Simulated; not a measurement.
# Pt2Cu4Se6, PBE: a self-consistent calculation at fixed positions

Program: an electronic-structure code (development build), plane waves with its own PAW datasets. The cell is disordered. It was generated, and needn't be a real material.

## Input

Lengths are in Å, energies in eV and positions fractional. Keys for the starting density, mixing and convergence are left out.

```yaml
crystal:
  lattice:
    - [6.504297, 0.086426, 0.758139]
    - [0.074287, 5.609918, -0.722433]
    - [-0.909588, 0.586685, 6.635512]
  atoms:
    - { symbol: Pt, position: [0.365605, 0.685098, 0.8131] }
    - { symbol: Pt, position: [0.402341, 0.188979, 0.823304] }
    - { symbol: Cu, position: [0.509546, 0.171766, 0.420118] }
    - { symbol: Cu, position: [0.056124, 0.018678, 0.590028] }
    - { symbol: Cu, position: [0.174387, 0.566422, 0.444186] }
    - { symbol: Cu, position: [0.769358, 0.520593, 0.605004] }
    - { symbol: Se, position: [0.736948, 0.903159, 0.87458] }
    - { symbol: Se, position: [0.959616, 0.642368, 0.107648] }
    - { symbol: Se, position: [0.862513, 0.064713, 0.24143] }
    - { symbol: Se, position: [0.584635, 0.695015, 0.257211] }
    - { symbol: Se, position: [0.255776, 0.95653, 0.146431] }
    - { symbol: Se, position: [0.00393, 0.249182, 0.929898] }
kpoints:
  mp_grid: { grid: [3, 3, 3], shift: [0.5, 0.0, 0.0] }
magnetization:
  spin_polarized: false
scf:
  occupations: { method: fermi_dirac }
  lower_state_search: "off"
hamiltonian:
  pseudopotentials: { kind: paw }
  xc: pbe
basis:
  ecutwfc: 420
```

## Result

- Free energy: -84353.6951 eV per cell, -7029.4746 eV per atom (its zero depends on the PAW datasets)
- Energy extrapolated to zero smearing: -84353.5740 eV per cell
- Valence electrons: 208
- k-points at the start of the run: 14
- Spin: not polarised

Electrons near each atom are the smooth valence density's integral over a sphere (radii in Å: Pt 1.40, Cu 1.40, Se 1.40). The spheres may overlap, only waves up to 11 Å⁻¹ are summed, and the values aren't ionic charges.

| Atom | Electrons |
|---|---|
| Pt 1 | 16.71 |
| Pt 2 | 16.72 |
| Cu 3 | 18.09 |
| Cu 4 | 18.12 |
| Cu 5 | 18.06 |
| Cu 6 | 17.98 |
| Se 7 | 14.93 |
| Se 8 | 15.05 |
| Se 9 | 15.00 |
| Se 10 | 14.81 |
| Se 11 | 14.92 |
| Se 12 | 15.02 |

Long-wave Fourier components of the smooth valence density, as its integral over the cell times exp(-iG·r), in electrons:

| h k l | d, Å | Re | Im |
|---|---|---|---|
| 0 0 1 | 6.716 | -4.48 | 1.92 |
| 1 0 0 | 6.547 | 9.07 | -2.87 |
| 0 1 0 | 5.652 | 16.4 | 8.23 |
| 1 0 -1 | 4.732 | 0.76 | 5.17 |
| 1 0 1 | 4.646 | 10.4 | -3.36 |
| 0 1 -1 | 4.415 | 4.95 | 13.3 |
| 1 1 0 | 4.301 | -2.28 | -3.57 |
| 1 -1 0 | 4.256 | 3.43 | -4.32 |
| 0 1 1 | 4.239 | 27.2 | 3.23 |
| 1 1 -1 | 3.695 | -23.1 | -12.5 |
| 1 -1 1 | 3.626 | 2.91 | 31.5 |
| 1 -1 -1 | 3.565 | 3.54 | 8.17 |
| 1 1 1 | 3.553 | -2.71 | -12.6 |
| 0 0 2 | 3.358 | -1.78 | 9.83 |

This state isn't known to be the ground state.
